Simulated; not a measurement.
# NaPdS2, HSE06: a self-consistent calculation at fixed positions

Program: an electronic-structure code (development build), plane waves with its own PAW datasets. The cell is a known structure type with other elements put in, then strained and with its atoms displaced. It was generated, and needn't be a real material.

## Input

Lengths are in Å, energies in eV and positions fractional. Keys for the starting density, mixing and convergence are left out.

```yaml
crystal:
  lattice:
    - [1.908192, 3.210464, -0.034506]
    - [-1.861222, 3.183346, -0.016764]
    - [-0.045939, -2.181788, 6.369656]
  atoms:
    - { symbol: Na, position: [0.024271, 0.949908, 0.999786] }
    - { symbol: Pd, position: [0.535577, 0.507957, 0.48931], spin: 1.0 }
    - { symbol: S, position: [0.298214, 0.187781, 0.723849] }
    - { symbol: S, position: [0.738344, 0.745063, 0.268456] }
kpoints:
  mp_grid: { grid: [6, 6, 3], shift: [0, 0, 0] }
magnetization:
  spin_polarized: true
scf:
  occupations: { method: fermi_dirac }
hamiltonian:
  pseudopotentials: { kind: paw }
  xc: hse06
basis:
  ecutwfc: 420
```

## Result

- Free energy: -10268.5112 eV per cell, -2567.1278 eV per atom (its zero depends on the PAW datasets)
- Energy extrapolated to zero smearing: -10268.5063 eV per cell
- Valence electrons: 39
- k-points at the start of the run: 56
- Spin: collinear
- Total spin moment of the cell: about 1.0 μB

Electrons near each atom are the smooth valence density's integral over a sphere (radii in Å: Na 1.40, Pd 1.40, S 1.32). The spheres may overlap, only waves up to 11 Å⁻¹ are summed, and the values aren't ionic charges. The spin moments are the program's own, from other spheres that don't overlap.

| Atom | Electrons | Spin moment, μB |
|---|---|---|
| Na 1 | 8.37 | 0.02 |
| Pd 2 | 17.09 | 0.49 |
| S 3 | 5.24 | 0.18 |
| S 4 | 5.29 | 0.16 |

Long-wave Fourier components of the smooth valence density, as its integral over the cell times exp(-iG·r), in electrons:

| h k l | d, Å | Re | Im |
|---|---|---|---|
| 0 0 1 | 6.352 | -9.32 | -1.09 |
| 1 0 0 | 3.212 | -6.20 | 1.77 |
| 0 1 0 | 3.181 | -4.58 | 2.92 |
| 0 0 2 | 3.176 | 13.2 | 1.37 |
| 1 1 -1 | 3.160 | -3.77 | 5.13 |
| 1 0 -1 | 3.106 | 12.8 | -3.72 |
| 0 1 -1 | 3.056 | 12.7 | -0.33 |
| 1 1 0 | 3.016 | 12.5 | -2.60 |
| 1 0 1 | 2.674 | 20.5 | -2.94 |
| 1 1 -2 | 2.674 | 19.9 | -3.01 |
| 0 1 1 | 2.671 | 20.3 | 3.05 |
| 1 0 -2 | 2.501 | -1.59 | 2.26 |
| 0 1 -2 | 2.462 | -3.40 | 3.69 |
| 1 1 1 | 2.430 | -2.96 | 3.00 |

This state isn't known to be the ground state.
